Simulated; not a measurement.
# CePS4Li2, r2SCAN +U: a self-consistent calculation at fixed positions

Program: an electronic-structure code (development build), plane waves with its own PAW datasets. The cell is a known structure type with other elements put in, at an estimated volume. It was generated, and needn't be a real material.

## Input

Lengths are in Å, energies in eV and positions fractional. Keys for the starting density, mixing and convergence are left out.

```yaml
crystal:
  lattice:
    - [-3.25764529, 3.25764529, 3.83070787]
    - [3.25764529, -3.25764529, 3.83070787]
    - [3.25764529, 3.25764529, -3.83070787]
  atoms:
    - { symbol: Ce, position: [0.0, 0.0, 0.0] }
    - { symbol: P, position: [0.5, 0.5, 0.0] }
    - { symbol: S, position: [0.46722, 0.46722, 0.60724] }
    - { symbol: S, position: [0.53278, 0.14002, 0.0] }
    - { symbol: S, position: [0.85998, 0.85998, 0.39276] }
    - { symbol: S, position: [0.14002, 0.53278, 0.0] }
    - { symbol: Li, position: [0.75, 0.25, 0.5] }
    - { symbol: Li, position: [0.25, 0.75, 0.5] }
kpoints:
  mp_grid: { grid: [4, 4, 4], shift: [0.0, 0.0, 0.0] }
magnetization:
  spin_polarized: true
scf:
  occupations: { method: fermi_dirac }
hamiltonian:
  pseudopotentials: { kind: paw }
  xc: r2scan
  hubbard:
    projectors: all-electron-ortho-atomic
    sites: [{ species: Ce, l: f, u_eff: 5.26 }]
basis:
  ecutwfc: 500
```

## Result

- Free energy: -11390.9248 eV per cell, -1423.8656 eV per atom (its zero depends on the PAW datasets)
- Energy extrapolated to zero smearing: -11390.8911 eV per cell
- Valence electrons: 47
- k-points at the start of the run: 13
- Spin: collinear
- Total spin moment of the cell: about 1.1 μB

Electrons near each atom are the smooth valence density's integral over a sphere (radii in Å: Ce 1.40, P 1.39, S 1.32, Li 1.40). The spheres may overlap, only waves up to 11 Å⁻¹ are summed, and the values aren't ionic charges. The spin moments are the program's own, from other spheres that don't overlap.

| Atom | Electrons | Spin moment, μB |
|---|---|---|
| Ce 1 | 9.14 | 1.03 |
| P 2 | 4.84 | 0.00 |
| S 3 | 5.44 | -0.01 |
| S 4 | 5.44 | -0.01 |
| S 5 | 5.44 | -0.01 |
| S 6 | 5.44 | -0.01 |
| Li 7 | 2.85 | 0.00 |
| Li 8 | 2.85 | 0.00 |

Eigenvalues of the Hubbard occupation matrices (spin up; spin down):

- Ce 1 4f: 0.01 0.01 0.01 0.01 0.01 0.01 1.00; 0.00 0.00 0.00 0.01 0.01 0.01 0.01

Long-wave Fourier components of the smooth valence density, as its integral over the cell times exp(-iG·r), in electrons:

| h k l | d, Å | Re | Im |
|---|---|---|---|
| 0 1 0 | 4.963 | 1.60 | 0.00 |
| 0 1 -1 | 4.963 | 1.60 | 0.00 |
| 1 0 0 | 4.963 | 1.60 | 0.00 |
| 1 0 -1 | 4.963 | 1.60 | 0.00 |
| 0 0 1 | 4.607 | 7.90 | 0.00 |
| 1 -1 0 | 4.607 | 7.90 | 0.00 |
| 1 1 -1 | 3.831 | -2.42 | 0.00 |
| 1 -1 1 | 3.258 | 1.39 | 0.00 |
| 1 -1 -1 | 3.258 | 1.39 | 0.00 |
| 0 2 -1 | 2.946 | 9.14 | -8.16 |
| 1 1 0 | 2.946 | 9.14 | 8.16 |
| 1 1 -2 | 2.946 | 9.14 | 8.16 |
| 2 0 -1 | 2.946 | 9.14 | -8.16 |
| 0 1 1 | 2.723 | 3.75 | -4.48 |

This state isn't known to be the ground state. An open f shell has many self-consistent states, and a run often ends in a higher one.
